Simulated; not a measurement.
# Br8PdGa2, PBE: a self-consistent calculation at fixed positions

Program: an electronic-structure code (development build), plane waves with its own PAW datasets. The cell is strained, with displaced atoms. It was generated, and needn't be a real material.

## Input

Lengths are in Å, energies in eV and positions fractional. Keys for the starting density, mixing and convergence are left out.

```yaml
crystal:
  lattice:
    - [6.284512, 3.907632, 0.06952]
    - [6.316589, -3.957956, 0.050897]
    - [0.490899, -0.018821, -7.054975]
  atoms:
    - { symbol: Br, position: [0.355565, 0.887265, 0.848082] }
    - { symbol: Br, position: [0.060973, 0.677493, 0.154383] }
    - { symbol: Br, position: [0.679806, 0.104299, 0.179509] }
    - { symbol: Br, position: [0.955566, 0.251097, 0.814191] }
    - { symbol: Br, position: [0.374984, 0.409106, 0.721371] }
    - { symbol: Br, position: [0.616826, 0.604558, 0.310552] }
    - { symbol: Pd, position: [0.965811, 0.001065, 0.942345] }
    - { symbol: Br, position: [0.145488, 0.155482, 0.369752] }
    - { symbol: Br, position: [0.837704, 0.841615, 0.631931] }
    - { symbol: Ga, position: [0.213244, 0.202319, 0.696104] }
    - { symbol: Ga, position: [0.787595, 0.779422, 0.316776] }
kpoints:
  mp_grid: { grid: [3, 3, 3], shift: [0.5, 0.5, 0.0] }
magnetization:
  spin_polarized: false
scf:
  occupations: { method: methfessel_paxton, width: 0.0157 }
  lower_state_search: "off"
hamiltonian:
  pseudopotentials: { kind: paw }
  xc: pbe
basis:
  ecutwfc: 420
```

## Result

- Free energy: -36806.4783 eV per cell, -3346.0435 eV per atom (its zero depends on the PAW datasets)
- Energy extrapolated to zero smearing: -36806.4783 eV per cell
- Valence electrons: 100
- k-points at the start of the run: 14
- Spin: not polarised

Electrons near each atom are the smooth valence density's integral over a sphere (radii in Å: Br 1.40, Pd 1.40, Ga 1.40). The spheres may overlap, only waves up to 11 Å⁻¹ are summed, and the values aren't ionic charges.

| Atom | Electrons |
|---|---|
| Br 1 | 6.06 |
| Br 2 | 6.27 |
| Br 3 | 6.12 |
| Br 4 | 7.19 |
| Br 5 | 6.06 |
| Br 6 | 6.16 |
| Pd 7 | 17.65 |
| Br 8 | 6.06 |
| Br 9 | 6.09 |
| Ga 10 | 12.81 |
| Ga 11 | 12.66 |

Long-wave Fourier components of the smooth valence density, as its integral over the cell times exp(-iG·r), in electrons:

| h k l | d, Å | Re | Im |
|---|---|---|---|
| 0 0 1 | 7.059 | 6.66 | 6.50 |
| 0 1 0 | 6.692 | 25.3 | 0.31 |
| 1 0 0 | 6.646 | 24.3 | 3.62 |
| 1 1 0 | 6.289 | -4.35 | 1.95 |
| 0 1 1 | 4.946 | 35.2 | 6.75 |
| 1 0 1 | 4.907 | 35.3 | 5.41 |
| 1 1 1 | 4.842 | 32.2 | 10.2 |
| 1 0 -1 | 4.774 | -11.8 | -4.22 |
| 0 1 -1 | 4.772 | -8.64 | -7.76 |
| 1 1 -1 | 4.562 | 14.6 | -1.70 |
| 1 -1 0 | 3.933 | 38.3 | 4.95 |
| 1 2 0 | 3.712 | -5.70 | -2.87 |
| 2 1 0 | 3.688 | -7.76 | 5.67 |
| 0 0 2 | 3.530 | -18.3 | 10.7 |

This state isn't known to be the ground state.
